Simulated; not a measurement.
# Ho3Pt3Bi3, r2SCAN: a self-consistent calculation at fixed positions

Program: an electronic-structure code (development build), plane waves with its own PAW datasets. The cell is a known structure type with other elements put in, at an estimated volume. It was generated, and needn't be a real material.

## Input

Lengths are in Å, energies in eV and positions fractional. Keys for the starting density, mixing and convergence are left out.

```yaml
crystal:
  lattice:
    - [7.949571, 0.0, 0.0]
    - [-3.974785, 6.884532, 0.0]
    - [0.0, 0.0, 3.82921]
  atoms:
    - { symbol: Ho, position: [0.585, 0.0, 0.5] }
    - { symbol: Ho, position: [0.415, 0.415, 0.5] }
    - { symbol: Ho, position: [0.0, 0.585, 0.5] }
    - { symbol: Pt, position: [0.3333, 0.6667, 0.0] }
    - { symbol: Pt, position: [0.6667, 0.3333, 0.0] }
    - { symbol: Bi, position: [0.245, 0.0, 0.0] }
    - { symbol: Bi, position: [0.755, 0.755, 0.0] }
    - { symbol: Bi, position: [0.0, 0.245, 0.0] }
    - { symbol: Pt, position: [0.0, 0.0, 0.5] }
kpoints:
  mp_grid: { grid: [3, 3, 5], shift: [0.0, 0.0, 0.0] }
magnetization:
  spin_polarized: false
scf:
  occupations: { method: fermi_dirac, width: 0.0198 }
  lower_state_search: standard
hamiltonian:
  pseudopotentials: { kind: paw }
  xc: r2scan
basis:
  ecutwfc: 500
```

## Result

- Free energy: -108834.1495 eV per cell, -12092.6833 eV per atom (its zero depends on the PAW datasets)
- Energy extrapolated to zero smearing: -108834.0796 eV per cell
- Valence electrons: 162
- k-points at the start of the run: 23 (the crystal's symmetry wasn't imposed)
- Spin: not polarised

Electrons near each atom are the smooth valence density's integral over a sphere (radii in Å: Ho 1.40, Pt 1.40, Bi 1.40). The spheres may overlap, only waves up to 11 Å⁻¹ are summed, and the values aren't ionic charges.

| Atom | Electrons |
|---|---|
| Ho 1 | 18.89 |
| Ho 2 | 18.89 |
| Ho 3 | 18.89 |
| Pt 4 | 17.00 |
| Pt 5 | 17.00 |
| Bi 6 | 13.01 |
| Bi 7 | 13.01 |
| Bi 8 | 13.01 |
| Pt 9 | 17.27 |

Long-wave Fourier components of the smooth valence density, as its integral over the cell times exp(-iG·r), in electrons:

| h k l | d, Å | Re | Im |
|---|---|---|---|
| 0 1 0 | 6.885 | 0.15 | 0.00 |
| 1 0 0 | 6.885 | 0.15 | 0.00 |
| 1 -1 0 | 6.885 | 0.13 | 0.00 |
| 1 1 0 | 3.975 | 11.2 | 10.5 |
| 1 -2 0 | 3.975 | 11.2 | 10.5 |
| 2 -1 0 | 3.975 | 11.2 | -10.5 |
| 0 0 1 | 3.829 | -3.97 | 0.02 |
| 0 2 0 | 3.442 | 19.9 | 0.00 |
| 2 0 0 | 3.442 | 19.9 | 0.00 |
| 2 -2 0 | 3.442 | 19.9 | 0.00 |
| 0 1 1 | 3.346 | -4.18 | 0.00 |
| 0 1 -1 | 3.346 | -4.18 | 0.00 |
| 1 0 1 | 3.346 | -4.18 | 0.00 |
| 1 0 -1 | 3.346 | -4.18 | 0.00 |

This state isn't known to be the ground state.
